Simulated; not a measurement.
# W2Cu2O8, PBE +U: a self-consistent calculation at fixed positions

Program: an electronic-structure code (development build), plane waves with its own PAW datasets. The cell matches entry 4000807 of the Crystallography Open Database, at 1.037 times its volume per atom.

## Input

Lengths are in Å, energies in eV and positions fractional. Keys for the starting density, mixing and convergence are left out.

```yaml
crystal:
  lattice:
    - [4.59671837, 0.0, 0.0]
    - [0.01543372, 5.52676951, 0.0]
    - [0.281339, -0.04476285, 5.03193915]
  atoms:
    - { symbol: W, position: [0.0, 0.1867, 0.25], spin: 1.0 }
    - { symbol: W, position: [0.0, 0.8133, 0.75], spin: -1.0 }
    - { symbol: Cu, position: [0.5, 0.6701, 0.25], spin: 1.0 }
    - { symbol: Cu, position: [0.5, 0.3299, 0.75], spin: -1.0 }
    - { symbol: O, position: [0.253, 0.397, 0.3852] }
    - { symbol: O, position: [0.747, 0.397, 0.1148] }
    - { symbol: O, position: [0.747, 0.603, 0.6148] }
    - { symbol: O, position: [0.253, 0.603, 0.8852] }
    - { symbol: O, position: [0.226, 0.897, 0.4263] }
    - { symbol: O, position: [0.774, 0.897, 0.0737] }
    - { symbol: O, position: [0.774, 0.103, 0.5737] }
    - { symbol: O, position: [0.226, 0.103, 0.9263] }
kpoints:
  mp_grid: { grid: [4, 3, 4], shift: [0.0, 0.5, 0.5] }
magnetization:
  spin_polarized: true
scf:
  occupations: { method: gaussian, width: 0.024 }
hamiltonian:
  pseudopotentials: { kind: paw }
  xc: pbe
  hubbard:
    projectors: all-electron-ortho-atomic
    sites:
      - { species: Cu, l: d, u_eff: 3.7 }
      - { species: W, l: d, u_eff: 2.31 }
basis:
  ecutwfc: 420
```

## Result

- Free energy: -38551.6233 eV per cell, -3212.6353 eV per atom (its zero depends on the PAW datasets)
- Energy extrapolated to zero smearing: -38551.6233 eV per cell
- Valence electrons: 114
- k-points at the start of the run: 24
- Spin: collinear
- Total spin moment of the cell: about 0.0 μB

Electrons near each atom are the smooth valence density's integral over a sphere (radii in Å: W 1.40, Cu 1.40, O 0.95). The spheres may overlap, only waves up to 11 Å⁻¹ are summed, and the values aren't ionic charges. The spin moments are the program's own, from other spheres that don't overlap.

| Atom | Electrons | Spin moment, μB |
|---|---|---|
| W 1 | 13.43 | 0.01 |
| W 2 | 13.43 | -0.01 |
| Cu 3 | 18.90 | 0.66 |
| Cu 4 | 18.90 | -0.66 |
| O 5 | 5.78 | 0.05 |
| O 6 | 5.78 | 0.05 |
| O 7 | 5.78 | -0.05 |
| O 8 | 5.78 | -0.05 |
| O 9 | 5.79 | 0.05 |
| O 10 | 5.79 | 0.04 |
| O 11 | 5.79 | -0.05 |
| O 12 | 5.79 | -0.04 |

Long-wave Fourier components of the smooth valence density, as its integral over the cell times exp(-iG·r), in electrons:

| h k l | d, Å | Re | Im |
|---|---|---|---|
| 0 1 0 | 5.527 | -8.04 | 0.00 |
| 1 0 0 | 4.590 | -10.3 | 0.00 |
| 0 1 -1 | 3.737 | -8.84 | 0.00 |
| 0 1 1 | 3.704 | 8.88 | 0.00 |
| 1 1 0 | 3.537 | 23.7 | 0.00 |
| 1 -1 0 | 3.525 | 23.7 | 0.00 |
| 1 -1 1 | 2.955 | 38.5 | 0.00 |
| 1 1 1 | 2.946 | -38.4 | 0.00 |
| 1 1 -1 | 2.844 | 34.8 | 0.00 |
| 1 -1 -1 | 2.823 | -34.6 | 0.00 |
| 0 2 0 | 2.763 | -14.9 | 0.00 |
| 0 0 2 | 2.516 | -26.4 | 0.00 |
| 0 2 -1 | 2.431 | 13.5 | 0.00 |
| 0 2 1 | 2.413 | -13.5 | 0.00 |

This state isn't known to be the ground state.
